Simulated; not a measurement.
# Nd2Pd, PBE: a self-consistent calculation at fixed positions

Program: an electronic-structure code (development build), plane waves with its own PAW datasets. The cell is a known structure type with other elements put in, then strained and with its atoms displaced. It was generated, and needn't be a real material.

## Input

Lengths are in Å, energies in eV and positions fractional. Keys for the starting density, mixing and convergence are left out.

```yaml
crystal:
  lattice:
    - [0.045181, 3.918302, -0.02164]
    - [3.875944, 0.045181, -0.065863]
    - [2.068972, 2.01736, -6.313595]
  atoms:
    - { symbol: Nd, position: [0.47538, 0.357403, 0.224782] }
    - { symbol: Nd, position: [0.613985, 0.737131, 0.711055] }
    - { symbol: Pd, position: [0.965784, 0.090012, 0.967485] }
kpoints:
  mp_grid: { grid: [5, 5, 3], shift: [0.5, 0.5, 0.0] }
magnetization:
  spin_polarized: false
scf:
  occupations: { method: fermi_dirac }
  lower_state_search: "off"
hamiltonian:
  pseudopotentials: { kind: paw }
  xc: pbe
basis:
  ecutwfc: 420
```

## Result

- Free energy: -21632.3575 eV per cell, -7210.7858 eV per atom (its zero depends on the PAW datasets)
- Energy extrapolated to zero smearing: -21631.7208 eV per cell
- Valence electrons: 46
- k-points at the start of the run: 38
- Spin: not polarised

Electrons near each atom are the smooth valence density's integral over a sphere (radii in Å: Nd 1.40, Pd 1.40). The spheres may overlap, only waves up to 11 Å⁻¹ are summed, and the values aren't ionic charges.

| Atom | Electrons |
|---|---|
| Nd 1 | 11.56 |
| Nd 2 | 11.49 |
| Pd 3 | 17.25 |

Long-wave Fourier components of the smooth valence density, as its integral over the cell times exp(-iG·r), in electrons:

| h k l | d, Å | Re | Im |
|---|---|---|---|
| 0 0 1 | 6.267 | 15.0 | 3.09 |
| 1 0 1 | 3.750 | 6.02 | 6.05 |
| 0 1 1 | 3.737 | -2.33 | -3.37 |
| 1 0 0 | 3.728 | -1.15 | 7.06 |
| 0 1 0 | 3.666 | 5.52 | -5.42 |
| 0 0 2 | 3.133 | -1.49 | -0.58 |
| 0 1 2 | 2.890 | 16.6 | -1.22 |
| 1 0 2 | 2.873 | 20.6 | 7.96 |
| 1 0 -1 | 2.843 | 16.0 | -2.39 |
| 0 1 -1 | 2.793 | 17.7 | -13.0 |
| 1 1 1 | 2.786 | 21.9 | -5.98 |
| 1 -1 0 | 2.723 | 15.9 | 7.70 |
| 1 1 2 | 2.577 | 9.76 | 0.63 |
| 1 1 0 | 2.516 | 8.72 | -3.02 |

This state isn't known to be the ground state.
